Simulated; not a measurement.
# Fe4O6, PBE: a self-consistent calculation at fixed positions

Program: an electronic-structure code (development build), plane waves with its own PAW datasets. The cell is strained, with displaced atoms. It was generated, and needn't be a real material.

## Input

Lengths are in Å, energies in eV and positions fractional. Keys for the starting density, mixing and convergence are left out.

```yaml
crystal:
  lattice:
    - [2.490379, -4.336308, -0.007361]
    - [-2.497153, 1.449256, 4.579311]
    - [-2.536523, -4.36295, -0.016819]
  atoms:
    - { symbol: Fe, position: [0.724271, 0.075351, 0.62916] }
    - { symbol: Fe, position: [0.273111, 0.423344, 0.856324] }
    - { symbol: Fe, position: [0.294453, 0.939186, 0.36404] }
    - { symbol: Fe, position: [0.721305, 0.572572, 0.139367] }
    - { symbol: O, position: [0.204665, 0.762442, 0.061451] }
    - { symbol: O, position: [0.809773, 0.754673, 0.750169] }
    - { symbol: O, position: [0.508546, 0.758641, 0.447737] }
    - { symbol: O, position: [0.791005, 0.241944, 0.941119] }
    - { symbol: O, position: [0.185952, 0.242495, 0.251259] }
    - { symbol: O, position: [0.4834, 0.252791, 0.569409] }
kpoints:
  mp_grid: { grid: [5, 4, 4], shift: [0.5, 0.0, 0.0] }
magnetization:
  spin_polarized: false
scf:
  occupations: { method: fermi_dirac }
  lower_state_search: "off"
hamiltonian:
  pseudopotentials: { kind: paw }
  xc: pbe
basis:
  ecutwfc: 420
```

## Result

- Free energy: -21321.5611 eV per cell, -2132.1561 eV per atom (its zero depends on the PAW datasets)
- Energy extrapolated to zero smearing: -21321.3196 eV per cell
- Valence electrons: 100
- k-points at the start of the run: 42
- Spin: not polarised

Electrons near each atom are the smooth valence density's integral over a sphere (radii in Å: Fe 1.40, O 0.95). The spheres may overlap, only waves up to 11 Å⁻¹ are summed, and the values aren't ionic charges.

| Atom | Electrons |
|---|---|
| Fe 1 | 16.27 |
| Fe 2 | 16.15 |
| Fe 3 | 16.22 |
| Fe 4 | 15.98 |
| O 5 | 5.60 |
| O 6 | 5.61 |
| O 7 | 5.62 |
| O 8 | 5.63 |
| O 9 | 5.63 |
| O 10 | 5.64 |

Long-wave Fourier components of the smooth valence density, as its integral over the cell times exp(-iG·r), in electrons:

| h k l | d, Å | Re | Im |
|---|---|---|---|
| 0 1 0 | 4.580 | 1.74 | -1.42 |
| 0 0 1 | 4.174 | -1.11 | 0.28 |
| 1 0 1 | 4.140 | 1.52 | 0.73 |
| 1 -1 0 | 4.131 | 0.23 | 0.09 |
| 1 -1 1 | 3.684 | -14.2 | -0.32 |
| 0 1 1 | 3.679 | -14.9 | -0.40 |
| 1 0 0 | 3.665 | -12.8 | 0.09 |
| 0 1 -1 | 2.709 | -36.5 | 1.39 |
| 1 -2 0 | 2.691 | -35.1 | 0.23 |
| 1 1 1 | 2.688 | -35.5 | 0.67 |
| 1 0 2 | 2.523 | 28.0 | 1.09 |
| 1 -1 -1 | 2.513 | 28.7 | -1.49 |
| 2 -1 1 | 2.500 | 31.0 | -0.51 |
| 1 -2 1 | 2.329 | 0.51 | -0.13 |

This state isn't known to be the ground state.
